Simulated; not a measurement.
# CaMg2Sb2, PBE: a self-consistent calculation at fixed positions

Program: an electronic-structure code (development build), plane waves with its own PAW datasets. The cell matches entry 7221200 of the Crystallography Open Database, at 1.045 times its volume per atom.

## Input

Lengths are in Å, energies in eV and positions fractional. Keys for the starting density, mixing and convergence are left out.

```yaml
crystal:
  lattice:
    - [4.729508, 0.0, 0.0]
    - [-2.364754, 4.095875, 0.0]
    - [0.0, 0.0, 7.693062]
  atoms:
    - { symbol: Ca, position: [0.0, 0.0, 0.0] }
    - { symbol: Mg, position: [0.3333, 0.6667, 0.6315] }
    - { symbol: Mg, position: [0.6667, 0.3333, 0.3685] }
    - { symbol: Sb, position: [0.3333, 0.6667, 0.246] }
    - { symbol: Sb, position: [0.6667, 0.3333, 0.754] }
kpoints:
  mp_grid: { grid: [5, 5, 3], shift: [0.0, 0.0, 0.0] }
magnetization:
  spin_polarized: false
scf:
  occupations: { method: fermi_dirac }
  lower_state_search: "off"
hamiltonian:
  pseudopotentials: { kind: paw }
  xc: pbe
basis:
  ecutwfc: 420
```

## Result

- Free energy: -18637.0274 eV per cell, -3727.4055 eV per atom (its zero depends on the PAW datasets)
- Energy extrapolated to zero smearing: -18637.0269 eV per cell
- Valence electrons: 60
- k-points at the start of the run: 24
- Spin: not polarised

Electrons near each atom are the smooth valence density's integral over a sphere (radii in Å: Ca 1.40, Mg 1.40, Sb 1.40). The spheres may overlap, only waves up to 11 Å⁻¹ are summed, and the values aren't ionic charges.

| Atom | Electrons |
|---|---|
| Ca 1 | 8.34 |
| Mg 2 | 8.84 |
| Mg 3 | 8.84 |
| Sb 4 | 13.24 |
| Sb 5 | 13.24 |

Long-wave Fourier components of the smooth valence density, as its integral over the cell times exp(-iG·r), in electrons:

| h k l | d, Å | Re | Im |
|---|---|---|---|
| 0 0 1 | 7.693 | -3.02 | 0.00 |
| 0 1 0 | 4.096 | -12.2 | 0.00 |
| 1 0 0 | 4.096 | -12.2 | 0.00 |
| 1 -1 0 | 4.096 | -12.2 | 0.00 |
| 0 0 2 | 3.846 | -16.0 | 0.00 |
| 0 1 1 | 3.615 | 19.4 | 0.00 |
| 0 1 -1 | 3.615 | 3.15 | 0.00 |
| 1 0 1 | 3.615 | 3.15 | 0.00 |
| 1 0 -1 | 3.615 | 19.4 | 0.00 |
| 1 -1 1 | 3.615 | 19.4 | 0.00 |
| 1 -1 -1 | 3.615 | 3.16 | 0.00 |
| 0 1 2 | 2.804 | 26.7 | 0.00 |
| 0 1 -2 | 2.804 | 1.64 | 0.00 |
| 1 0 2 | 2.804 | 1.64 | 0.00 |

This state isn't known to be the ground state.
